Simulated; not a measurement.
# Co7Sb4Sm3, r2SCAN: a self-consistent calculation at fixed positions

Program: an electronic-structure code (development build), plane waves with its own PAW datasets. The cell is a slab in vacuum. It was generated, and needn't be a real material.

## Input

Lengths are in Å, energies in eV and positions fractional. Keys for the starting density, mixing and convergence are left out.

```yaml
crystal:
  lattice:
    - [8.28363, 0.0, 0.0]
    - [1.051294, 4.018278, 0.0]
    - [0.0, 0.0, 15.451875]
  atoms:
    - { symbol: Co, position: [0.65055, 0.952163, 0.080956] }
    - { symbol: Co, position: [0.156104, 0.694721, 0.375827] }
    - { symbol: Sb, position: [0.796131, 0.860062, 0.391207] }
    - { symbol: Sb, position: [0.990853, 0.784916, 0.066573] }
    - { symbol: Co, position: [0.83464, 0.34026, 0.023764] }
    - { symbol: Co, position: [0.978728, 0.272458, 0.429514] }
    - { symbol: Sm, position: [0.295396, 0.127051, 0.057821] }
    - { symbol: Sm, position: [0.519267, 0.491379, 0.398505] }
    - { symbol: Co, position: [0.300679, 0.131762, 0.478369] }
    - { symbol: Sm, position: [0.887281, 0.308588, 0.231777] }
    - { symbol: Sb, position: [0.281694, 0.124959, 0.293866] }
    - { symbol: Sb, position: [0.524633, 0.534881, 0.164726] }
    - { symbol: Co, position: [0.612541, 0.961419, 0.26588] }
    - { symbol: Co, position: [0.190556, 0.659052, 0.199401] }
kpoints:
  mp_grid: { grid: [3, 5, 1], shift: [0.0, 0.0, 0.0] }
magnetization:
  spin_polarized: false
scf:
  occupations: { method: fermi_dirac, width: 0.0742 }
  lower_state_search: standard
hamiltonian:
  pseudopotentials: { kind: paw }
  xc: r2scan
basis:
  ecutwfc: 500
```

## Result

- Free energy: -86670.2518 eV per cell, -6190.7323 eV per atom (its zero depends on the PAW datasets)
- Energy extrapolated to zero smearing: -86669.9054 eV per cell
- Valence electrons: 227
- k-points at the start of the run: 8
- Spin: not polarised

Electrons near each atom are the smooth valence density's integral over a sphere (radii in Å: Co 1.39, Sb 1.40, Sm 1.40). The spheres may overlap, only waves up to 11 Å⁻¹ are summed, and the values aren't ionic charges.

| Atom | Electrons |
|---|---|
| Co 1 | 16.47 |
| Co 2 | 16.49 |
| Sb 3 | 13.36 |
| Sb 4 | 13.32 |
| Co 5 | 16.40 |
| Co 6 | 16.39 |
| Sm 7 | 13.71 |
| Sm 8 | 13.76 |
| Co 9 | 16.16 |
| Sm 10 | 13.70 |
| Sb 11 | 13.27 |
| Sb 12 | 13.26 |
| Co 13 | 16.76 |
| Co 14 | 16.63 |

Long-wave Fourier components of the smooth valence density, as its integral over the cell times exp(-iG·r), in electrons:

| h k l | d, Å | Re | Im |
|---|---|---|---|
| 0 0 1 | 15.452 | 0.40 | -137 |
| 1 0 0 | 8.014 | 6.44 | -4.05 |
| 0 0 2 | 7.726 | 15.6 | 7.38 |
| 1 0 1 | 7.114 | -4.09 | 27.3 |
| 1 0 -1 | 7.114 | 2.26 | 21.8 |
| 1 0 2 | 5.562 | 24.3 | 14.2 |
| 1 0 -2 | 5.562 | 7.93 | -6.87 |
| 0 0 3 | 5.151 | 11.5 | -56.2 |
| 1 0 3 | 4.333 | 17.2 | 4.80 |
| 1 0 -3 | 4.333 | 5.42 | 30.9 |
| 1 1 0 | 4.023 | -12.3 | -0.88 |
| 0 1 0 | 4.018 | 14.1 | -8.27 |
| 2 0 0 | 4.007 | -17.5 | -3.93 |
| 1 1 1 | 3.893 | 13.1 | 7.12 |

This state isn't known to be the ground state.
